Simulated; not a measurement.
# Co2TbB2, PBE: a self-consistent calculation at fixed positions

Program: an electronic-structure code (development build), plane waves with its own PAW datasets. The cell matches entry 1511007 of the Crystallography Open Database, at 1.043 times its volume per atom.

## Input

Lengths are in Å, energies in eV and positions fractional. Keys for the starting density, mixing and convergence are left out.

```yaml
crystal:
  lattice:
    - [-1.80367959, 1.80367959, 4.77617601]
    - [1.80367959, -1.80367959, 4.77617601]
    - [1.80367959, 1.80367959, -4.77617601]
  atoms:
    - { symbol: Co, position: [0.75, 0.25, 0.5] }
    - { symbol: Co, position: [0.25, 0.75, 0.5] }
    - { symbol: Tb, position: [0.0, 0.0, 0.0] }
    - { symbol: B, position: [0.375, 0.375, 0.0] }
    - { symbol: B, position: [0.625, 0.625, 0.0] }
kpoints:
  mp_grid: { grid: [5, 5, 7], shift: [0.5, 0.5, 0.5] }
magnetization:
  spin_polarized: true
scf:
  occupations: { method: fermi_dirac }
hamiltonian:
  pseudopotentials: { kind: paw }
  xc: pbe
basis:
  ecutwfc: 420
```

## Result

- Free energy: -20510.0917 eV per cell, -4102.0183 eV per atom (its zero depends on the PAW datasets)
- Energy extrapolated to zero smearing: -20509.9722 eV per cell
- Valence electrons: 59
- k-points at the start of the run: 54
- Spin: collinear
- Total spin moment of the cell: about 6.1 μB

Electrons near each atom are the smooth valence density's integral over a sphere (radii in Å: Co 1.39, Tb 1.40, B 1.15). The spheres may overlap, only waves up to 11 Å⁻¹ are summed, and the values aren't ionic charges. The spin moments are the program's own, from other spheres that don't overlap.

| Atom | Electrons | Spin moment, μB |
|---|---|---|
| Co 1 | 17.07 | 0.05 |
| Co 2 | 17.07 | 0.05 |
| Tb 3 | 16.77 | 5.96 |
| B 4 | 2.75 | -0.01 |
| B 5 | 2.75 | -0.01 |

Long-wave Fourier components of the smooth valence density, as its integral over the cell times exp(-iG·r), in electrons:

| h k l | d, Å | Re | Im |
|---|---|---|---|
| 1 1 -1 | 4.776 | -14.8 | 0.00 |
| 0 1 -1 | 3.375 | 10.3 | 0.00 |
| 0 1 0 | 3.375 | 10.3 | 0.00 |
| 1 0 0 | 3.375 | 10.3 | 0.00 |
| 1 0 -1 | 3.375 | 10.3 | 0.00 |
| 0 0 1 | 2.551 | -10.9 | 0.00 |
| 1 -1 0 | 2.551 | -10.9 | 0.00 |
| 2 2 -2 | 2.388 | 29.4 | 0.00 |
| 1 2 -2 | 2.387 | 10.5 | 0.00 |
| 1 2 -1 | 2.387 | 10.5 | 0.00 |
| 2 1 -1 | 2.387 | 10.5 | 0.00 |
| 2 1 -2 | 2.387 | 10.5 | 0.00 |
| 1 1 0 | 2.250 | 29.7 | 0.00 |
| 0 2 -1 | 2.250 | 29.7 | 0.00 |

This state isn't known to be the ground state. An open f shell has many self-consistent states, and a run often ends in a higher one.
